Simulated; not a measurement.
# LaCo2B2, PBE with spin-orbit coupling: a self-consistent calculation at fixed positions

Program: an electronic-structure code (development build), plane waves with its own PAW datasets. The cell matches entry 1510997 of the Crystallography Open Database, at 0.986 times its volume per atom.

## Input

Lengths are in Å, energies in eV and positions fractional. Keys for the starting density, mixing and convergence are left out.

```yaml
crystal:
  lattice:
    - [-1.800922, 1.800922, 5.08783109]
    - [1.800922, -1.800922, 5.08783109]
    - [1.800922, 1.800922, -5.08783109]
  atoms:
    - { symbol: La, position: [0.0, 0.0, 0.0] }
    - { symbol: Co, position: [0.75, 0.25, 0.5], spin: 3, spin_axis: [0.31652, 0.31652, -0.89422] }
    - { symbol: Co, position: [0.25, 0.75, 0.5], spin: 3, spin_axis: [0.31652, 0.31652, -0.89422] }
    - { symbol: B, position: [0.375, 0.375, 0.0] }
    - { symbol: B, position: [0.625, 0.625, 0.0] }
kpoints:
  mp_grid: { grid: [5, 5, 7], shift: [0.0, 0.0, 0.5] }
magnetization:
  noncollinear: true
  spin_orbit: true
scf:
  occupations: { method: fermi_dirac }
hamiltonian:
  pseudopotentials: { kind: paw_fr }
  xc: pbe
basis:
  ecutwfc: 420
```

## Result

- Free energy: -16821.1252 eV per cell, -3364.2250 eV per atom (its zero depends on the PAW datasets)
- Energy extrapolated to zero smearing: -16821.0667 eV per cell
- Valence electrons: 51
- k-points at the start of the run: 54
- Spin: spinor wavefunctions, with every site's spin moment under 0.01 μB

Electrons near each atom are the smooth valence density's integral over a sphere (radii in Å: La 1.40, Co 1.39, B 1.15). The spheres may overlap, only waves up to 11 Å⁻¹ are summed, and the values aren't ionic charges.

| Atom | Electrons |
|---|---|
| La 1 | 8.41 |
| Co 2 | 16.96 |
| Co 3 | 16.96 |
| B 4 | 2.71 |
| B 5 | 2.71 |

Long-wave Fourier components of the smooth valence density, as its integral over the cell times exp(-iG·r), in electrons:

| h k l | d, Å | Re | Im |
|---|---|---|---|
| 1 1 -1 | 5.088 | -22.9 | 0.00 |
| 0 1 0 | 3.395 | 2.59 | 0.00 |
| 0 1 -1 | 3.395 | 2.59 | 0.00 |
| 1 0 0 | 3.395 | 2.59 | 0.00 |
| 1 0 -1 | 3.395 | 2.59 | 0.00 |
| 0 0 1 | 2.547 | -18.0 | 0.00 |
| 1 -1 0 | 2.547 | -18.0 | 0.00 |
| 2 2 -2 | 2.544 | 23.6 | 0.00 |
| 1 2 -2 | 2.469 | 3.98 | 0.00 |
| 1 2 -1 | 2.469 | 3.98 | 0.00 |
| 2 1 -2 | 2.469 | 3.98 | 0.00 |
| 2 1 -1 | 2.469 | 3.98 | 0.00 |
| 0 2 -1 | 2.277 | 23.3 | 0.00 |
| 1 1 0 | 2.277 | 23.3 | 0.00 |

This state isn't known to be the ground state.
